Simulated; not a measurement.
# Ti10As4Al2, r2SCAN: a self-consistent calculation at fixed positions

Program: an electronic-structure code (development build), plane waves with its own PAW datasets. The cell is a known structure type with other elements put in, at an estimated volume. It was generated, and needn't be a real material.

## Input

Lengths are in Å, energies in eV and positions fractional. Keys for the starting density, mixing and convergence are left out.

```yaml
crystal:
  lattice:
    - [0.0, 0.0, 5.023268]
    - [5.031025, -5.031025, 2.511634]
    - [5.031025, 5.031025, -2.511634]
  atoms:
    - { symbol: Ti, position: [0.75, 0.5, 0.5] }
    - { symbol: Ti, position: [0.25, 0.5, 0.5] }
    - { symbol: As, position: [0.6608, 0.5, 0.8216] }
    - { symbol: As, position: [0.1608, 0.1784, 0.5] }
    - { symbol: As, position: [0.3392, 0.5, 0.1784] }
    - { symbol: As, position: [0.8392, 0.8216, 0.5] }
    - { symbol: Ti, position: [0.2204, 0.8541, 0.2949] }
    - { symbol: Ti, position: [0.0745, 0.7051, 0.8541] }
    - { symbol: Ti, position: [0.7796, 0.1459, 0.7051] }
    - { symbol: Ti, position: [0.9255, 0.2949, 0.1459] }
    - { symbol: Ti, position: [0.2796, 0.2949, 0.8541] }
    - { symbol: Ti, position: [0.4255, 0.8541, 0.7051] }
    - { symbol: Ti, position: [0.7204, 0.7051, 0.1459] }
    - { symbol: Ti, position: [0.5745, 0.1459, 0.2949] }
    - { symbol: Al, position: [0.25, 0.0, 0.0] }
    - { symbol: Al, position: [0.75, 0.0, 0.0] }
kpoints:
  mp_grid: { grid: [4, 3, 3], shift: [0.0, 0.5, 0.5] }
magnetization:
  spin_polarized: false
scf:
  occupations: { method: fermi_dirac, width: 0.0317 }
  lower_state_search: "off"
hamiltonian:
  pseudopotentials: { kind: paw }
  xc: r2scan
basis:
  ecutwfc: 500
```

## Result

- Free energy: -45595.4651 eV per cell, -2849.7166 eV per atom (its zero depends on the PAW datasets)
- Energy extrapolated to zero smearing: -45595.4484 eV per cell
- Valence electrons: 186
- k-points at the start of the run: 14
- Spin: not polarised

Electrons near each atom are the smooth valence density's integral over a sphere (radii in Å: Ti 1.40, As 1.40, Al 1.40). The spheres may overlap, only waves up to 11 Å⁻¹ are summed, and the values aren't ionic charges.

| Atom | Electrons |
|---|---|
| Ti 1 | 11.19 |
| Ti 2 | 11.19 |
| As 3 | 14.40 |
| As 4 | 14.40 |
| As 5 | 14.40 |
| As 6 | 14.40 |
| Ti 7 | 10.92 |
| Ti 8 | 10.92 |
| Ti 9 | 10.92 |
| Ti 10 | 10.92 |
| Ti 11 | 10.92 |
| Ti 12 | 10.92 |
| Ti 13 | 10.92 |
| Ti 14 | 10.92 |
| Al 15 | 2.72 |
| Al 16 | 2.72 |

Long-wave Fourier components of the smooth valence density, as its integral over the cell times exp(-iG·r), in electrons:

| h k l | d, Å | Re | Im |
|---|---|---|---|
| 0 0 1 | 7.115 | -18.3 | 0.00 |
| 0 1 0 | 7.115 | -18.3 | 0.00 |
| 0 1 1 | 5.031 | -12.1 | 0.00 |
| 0 1 -1 | 5.031 | -12.1 | 0.00 |
| 0 0 2 | 3.558 | -9.61 | 0.00 |
| 0 2 0 | 3.558 | -9.61 | 0.00 |
| 1 0 1 | 3.352 | -13.0 | 0.00 |
| 1 0 -2 | 3.352 | 13.0 | 0.00 |
| 1 1 1 | 3.352 | 13.0 | 0.00 |
| 1 1 -2 | 3.352 | -13.0 | 0.00 |
| 1 2 0 | 3.352 | -13.0 | 0.00 |
| 1 2 -1 | 3.352 | 13.0 | 0.00 |
| 1 -1 0 | 3.352 | 13.0 | 0.00 |
| 1 -1 -1 | 3.352 | -13.0 | 0.00 |

This state isn't known to be the ground state.
